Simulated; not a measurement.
# Cs4Se6Ge2, r2SCAN: a self-consistent calculation at fixed positions

Program: an electronic-structure code (development build), plane waves with its own PAW datasets. The cell is a known structure type with other elements put in, at an estimated volume. It was generated, and needn't be a real material.

## Input

Lengths are in Å, energies in eV and positions fractional. Keys for the starting density, mixing and convergence are left out.

```yaml
crystal:
  lattice:
    - [0.0, 7.193918, 0.0]
    - [7.001791, -3.596959, 0.0]
    - [-1.311536, 3.596959, -8.307296]
  atoms:
    - { symbol: Cs, position: [0.8099, 0.4377, 0.8179] }
    - { symbol: Cs, position: [0.1901, 0.5623, 0.1821] }
    - { symbol: Se, position: [0.1117, 0.8156, 0.5922] }
    - { symbol: Se, position: [0.8883, 0.1844, 0.4078] }
    - { symbol: Ge, position: [0.1197, 0.054, 0.8146] }
    - { symbol: Ge, position: [0.8803, 0.946, 0.1854] }
    - { symbol: Se, position: [0.2864, 0.0, 0.0] }
    - { symbol: Se, position: [0.7136, 0.0, 0.0] }
    - { symbol: Cs, position: [0.586, 0.8029, 0.6309] }
    - { symbol: Cs, position: [0.414, 0.1971, 0.3691] }
    - { symbol: Se, position: [0.2984, 0.372, 0.7752] }
    - { symbol: Se, position: [0.7016, 0.628, 0.2248] }
kpoints:
  mp_grid: { grid: [3, 3, 2], shift: [0.5, 0.0, 0.5] }
magnetization:
  spin_polarized: false
scf:
  occupations: { method: fermi_dirac, width: 0.1222 }
  lower_state_search: "off"
hamiltonian:
  pseudopotentials: { kind: paw }
  xc: r2scan
basis:
  ecutwfc: 500
```

## Result

- Free energy: -64230.1103 eV per cell, -5352.5092 eV per atom (its zero depends on the PAW datasets)
- Energy extrapolated to zero smearing: -64230.1084 eV per cell
- Valence electrons: 160
- k-points at the start of the run: 9
- Spin: not polarised

Electrons near each atom are the smooth valence density's integral over a sphere (radii in Å: Cs 1.40, Se 1.40, Ge 1.40). The spheres may overlap, only waves up to 11 Å⁻¹ are summed, and the values aren't ionic charges.

| Atom | Electrons |
|---|---|
| Cs 1 | 6.70 |
| Cs 2 | 6.70 |
| Se 3 | 15.07 |
| Se 4 | 15.07 |
| Ge 5 | 12.94 |
| Ge 6 | 12.94 |
| Se 7 | 14.95 |
| Se 8 | 14.95 |
| Cs 9 | 6.69 |
| Cs 10 | 6.69 |
| Se 11 | 15.11 |
| Se 12 | 15.11 |

Long-wave Fourier components of the smooth valence density, as its integral over the cell times exp(-iG·r), in electrons:

| h k l | d, Å | Re | Im |
|---|---|---|---|
| 0 0 1 | 8.307 | 15.9 | 0.00 |
| 0 1 0 | 6.916 | 36.4 | 0.00 |
| 1 0 0 | 6.107 | 18.6 | 0.00 |
| 1 -1 1 | 6.107 | 18.6 | 0.00 |
| 1 0 1 | 5.819 | 27.3 | 0.00 |
| 1 -1 0 | 5.819 | 27.3 | 0.00 |
| 0 1 -1 | 5.777 | 8.03 | 0.00 |
| 0 1 1 | 4.949 | 25.7 | 0.00 |
| 1 0 -1 | 4.340 | -46.0 | 0.00 |
| 1 -1 2 | 4.340 | -46.0 | 0.00 |
| 0 0 2 | 4.154 | -10.7 | 0.00 |
| 1 0 2 | 4.042 | -1.91 | 0.00 |
| 1 -1 -1 | 4.042 | -1.91 | 0.00 |
| 1 1 0 | 3.895 | 7.95 | 0.00 |

This state isn't known to be the ground state.
